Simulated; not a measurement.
# Ba2CaTeO5F, r2SCAN: a self-consistent calculation at fixed positions

Program: an electronic-structure code (development build), plane waves with its own PAW datasets. The cell is a crystal's, with a point defect. It was generated, and needn't be a real material.

## Input

Lengths are in Å, energies in eV and positions fractional. Keys for the starting density, mixing and convergence are left out.

```yaml
crystal:
  lattice:
    - [-0.021312, 4.422668, 4.239608]
    - [4.107522, 0.093982, 4.124315]
    - [4.1435, 4.343352, 0.058004]
  atoms:
    - { symbol: Ba, position: [0.253653, 0.255194, 0.248917] }
    - { symbol: Ba, position: [0.748961, 0.743566, 0.754553] }
    - { symbol: Ca, position: [0.997873, 0.999949, 0.010918] }
    - { symbol: Te, position: [0.501112, 0.483158, 0.507803] }
    - { symbol: O, position: [0.723661, 0.268522, 0.268664] }
    - { symbol: O, position: [0.265485, 0.742965, 0.268132] }
    - { symbol: O, position: [0.269543, 0.746767, 0.73794] }
    - { symbol: O, position: [0.725851, 0.271153, 0.718458] }
    - { symbol: F, position: [0.272413, 0.277536, 0.721577] }
    - { symbol: O, position: [0.735771, 0.744113, 0.263259] }
kpoints:
  mp_grid: { grid: [4, 4, 4], shift: [0.5, 0.5, 0.5] }
magnetization:
  spin_polarized: false
scf:
  occupations: { method: fermi_dirac }
  lower_state_search: "off"
hamiltonian:
  pseudopotentials: { kind: paw }
  xc: r2scan
basis:
  ecutwfc: 500
```

## Result

- Free energy: -24405.8303 eV per cell, -2440.5830 eV per atom (its zero depends on the PAW datasets)
- Energy extrapolated to zero smearing: -24405.7824 eV per cell
- Valence electrons: 83
- k-points at the start of the run: 32
- Spin: not polarised

Electrons near each atom are the smooth valence density's integral over a sphere (radii in Å: Ba 1.40, Ca 1.40, Te 1.40, O 0.95, F 0.96). The spheres may overlap, only waves up to 11 Å⁻¹ are summed, and the values aren't ionic charges.

| Atom | Electrons |
|---|---|
| Ba 1 | 7.35 |
| Ba 2 | 7.35 |
| Ca 3 | 8.88 |
| Te 4 | 15.33 |
| O 5 | 5.82 |
| O 6 | 5.71 |
| O 7 | 5.72 |
| O 8 | 5.78 |
| F 9 | 6.90 |
| O 10 | 5.72 |

Long-wave Fourier components of the smooth valence density, as its integral over the cell times exp(-iG·r), in electrons:

| h k l | d, Å | Re | Im |
|---|---|---|---|
| 1 0 0 | 4.938 | -9.29 | -0.65 |
| 1 1 1 | 4.903 | -7.72 | -1.72 |
| 0 0 1 | 4.819 | -8.82 | 0.67 |
| 0 1 0 | 4.762 | -8.03 | -1.73 |
| 1 0 1 | 4.333 | 19.6 | -1.27 |
| 1 1 0 | 4.150 | 17.9 | 2.06 |
| 0 1 1 | 4.136 | 19.2 | 0.72 |
| 2 1 1 | 3.060 | 12.6 | 0.20 |
| 1 1 2 | 2.998 | 13.9 | -0.78 |
| 1 -1 0 | 2.986 | 13.7 | -1.87 |
| 1 0 -1 | 2.950 | 11.9 | 1.30 |
| 0 1 -1 | 2.938 | 11.8 | 3.71 |
| 1 2 1 | 2.909 | 11.2 | 2.97 |
| 2 0 1 | 2.622 | -2.30 | -0.37 |

This state isn't known to be the ground state.
